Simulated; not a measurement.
# Se2Na2Cu2, r2SCAN: a self-consistent calculation at fixed positions

Program: an electronic-structure code (development build), plane waves with its own PAW datasets. The cell is disordered. It was generated, and needn't be a real material.

## Input

Lengths are in Å, energies in eV and positions fractional. Keys for the starting density, mixing and convergence are left out.

```yaml
crystal:
  lattice:
    - [4.828872, -0.22322, 0.141967]
    - [-0.478655, 5.062698, -0.285446]
    - [-0.342044, 0.453966, 5.245826]
  atoms:
    - { symbol: Se, position: [0.148026, 0.177078, 0.235274] }
    - { symbol: Se, position: [0.302275, 0.571323, 0.501834] }
    - { symbol: Na, position: [0.238054, 0.024558, 0.748846] }
    - { symbol: Na, position: [0.795787, 0.406275, 0.713703] }
    - { symbol: Cu, position: [0.639298, 0.991028, 0.356709] }
    - { symbol: Cu, position: [0.675026, 0.505501, 0.197389] }
kpoints:
  mp_grid: { grid: [4, 4, 4], shift: [0.5, 0.5, 0.5] }
magnetization:
  spin_polarized: false
scf:
  occupations: { method: fermi_dirac }
  lower_state_search: "off"
hamiltonian:
  pseudopotentials: { kind: paw }
  xc: r2scan
basis:
  ecutwfc: 500
```

## Result

- Free energy: -27195.6795 eV per cell, -4532.6132 eV per atom (its zero depends on the PAW datasets)
- Energy extrapolated to zero smearing: -27195.6431 eV per cell
- Valence electrons: 88
- k-points at the start of the run: 32
- Spin: not polarised

Electrons near each atom are the smooth valence density's integral over a sphere (radii in Å: Se 1.40, Na 1.40, Cu 1.40). The spheres may overlap, only waves up to 11 Å⁻¹ are summed, and the values aren't ionic charges.

| Atom | Electrons |
|---|---|
| Se 1 | 14.99 |
| Se 2 | 15.12 |
| Na 3 | 8.35 |
| Na 4 | 8.35 |
| Cu 5 | 18.33 |
| Cu 6 | 18.25 |

Long-wave Fourier components of the smooth valence density, as the integral over the cell of the density times exp(-iG·r), in electrons:

| h k l | d, Å | Re | Im |
|---|---|---|---|
| 0 0 1 | 5.270 | -19.6 | -28.0 |
| 0 1 0 | 5.040 | -5.15 | -10.3 |
| 1 0 0 | 4.785 | -12.1 | 4.08 |
| 1 -1 0 | 3.742 | 4.99 | 1.71 |
| 0 1 1 | 3.699 | -6.91 | -7.59 |
| 1 0 -1 | 3.605 | -5.54 | -3.62 |
| 0 1 -1 | 3.588 | 2.53 | -4.04 |
| 1 0 1 | 3.483 | 21.5 | 15.7 |
| 1 1 0 | 3.250 | 0.45 | -18.1 |
| 1 -1 -1 | 3.126 | 1.75 | -7.16 |
| 1 -1 1 | 2.981 | 20.6 | -34.7 |
| 1 1 -1 | 2.771 | 0.60 | -25.2 |
| 1 1 1 | 2.761 | -1.13 | -9.34 |
| 0 0 2 | 2.635 | -25.5 | -0.05 |

This state isn't known to be the ground state.
